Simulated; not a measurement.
# In2Nb2O8, r2SCAN: a self-consistent calculation at fixed positions

Program: an electronic-structure code (development build), plane waves with its own PAW datasets. The cell matches entry 1524100 of the Crystallography Open Database, at 0.980 times its volume per atom.

## Input

Lengths are in Å, energies in eV and positions fractional. Keys for the starting density, mixing and convergence are left out.

```yaml
crystal:
  lattice:
    - [5.109601, 0.0, 0.0]
    - [0.0, 5.732309, 0.0]
    - [-0.094722, 0.0, 4.80223]
  atoms:
    - { symbol: In, position: [0.25, 0.3175, 0.5] }
    - { symbol: In, position: [0.75, 0.6825, 0.5] }
    - { symbol: Nb, position: [0.25, 0.8221, 0.0] }
    - { symbol: Nb, position: [0.75, 0.1779, 0.0] }
    - { symbol: O, position: [0.901, 0.382, 0.26] }
    - { symbol: O, position: [0.599, 0.382, 0.74] }
    - { symbol: O, position: [0.099, 0.618, 0.74] }
    - { symbol: O, position: [0.401, 0.618, 0.26] }
    - { symbol: O, position: [0.438, 0.102, 0.217] }
    - { symbol: O, position: [0.062, 0.102, 0.783] }
    - { symbol: O, position: [0.562, 0.898, 0.783] }
    - { symbol: O, position: [0.938, 0.898, 0.217] }
kpoints:
  mp_grid: { grid: [4, 3, 4], shift: [0.5, 0.0, 0.5] }
magnetization:
  spin_polarized: false
scf:
  occupations: { method: fermi_dirac, width: 0.0756 }
  lower_state_search: "off"
hamiltonian:
  pseudopotentials: { kind: paw }
  xc: r2scan
basis:
  ecutwfc: 500
```

## Result

- Free energy: -24908.7898 eV per cell, -2075.7325 eV per atom (its zero depends on the PAW datasets)
- Energy extrapolated to zero smearing: -24908.7898 eV per cell
- Valence electrons: 100
- k-points at the start of the run: 16
- Spin: not polarised

Electrons near each atom are the smooth valence density's integral over a sphere (radii in Å: In 1.40, Nb 1.40, O 0.95). The spheres may overlap, only waves up to 11 Å⁻¹ are summed, and the values aren't ionic charges.

| Atom | Electrons |
|---|---|
| In 1 | 11.64 |
| In 2 | 11.64 |
| Nb 3 | 12.16 |
| Nb 4 | 12.16 |
| O 5 | 5.82 |
| O 6 | 5.82 |
| O 7 | 5.82 |
| O 8 | 5.82 |
| O 9 | 5.83 |
| O 10 | 5.83 |
| O 11 | 5.83 |
| O 12 | 5.83 |

Long-wave Fourier components of the smooth valence density, as its integral over the cell times exp(-iG·r), in electrons:

| h k l | d, Å | Re | Im |
|---|---|---|---|
| 0 1 0 | 5.732 | 1.66 | 0.00 |
| 0 0 1 | 4.802 | 2.08 | 0.00 |
| 1 1 0 | 3.814 | 1.92 | 0.00 |
| 1 -1 0 | 3.814 | -1.92 | 0.00 |
| 0 1 1 | 3.681 | 18.3 | 0.00 |
| 0 1 -1 | 3.681 | 18.3 | 0.00 |
| 1 1 -1 | 3.008 | 24.3 | 0.00 |
| 1 -1 -1 | 3.008 | -24.3 | 0.00 |
| 1 1 1 | 2.965 | 23.8 | 0.00 |
| 1 -1 1 | 2.965 | -23.8 | 0.00 |
| 0 2 0 | 2.866 | -10.8 | 0.00 |
| 2 0 0 | 2.554 | -7.31 | 0.00 |
| 1 2 0 | 2.500 | 3.07 | 0.00 |
| 1 -2 0 | 2.500 | -3.07 | 0.00 |

This state isn't known to be the ground state.
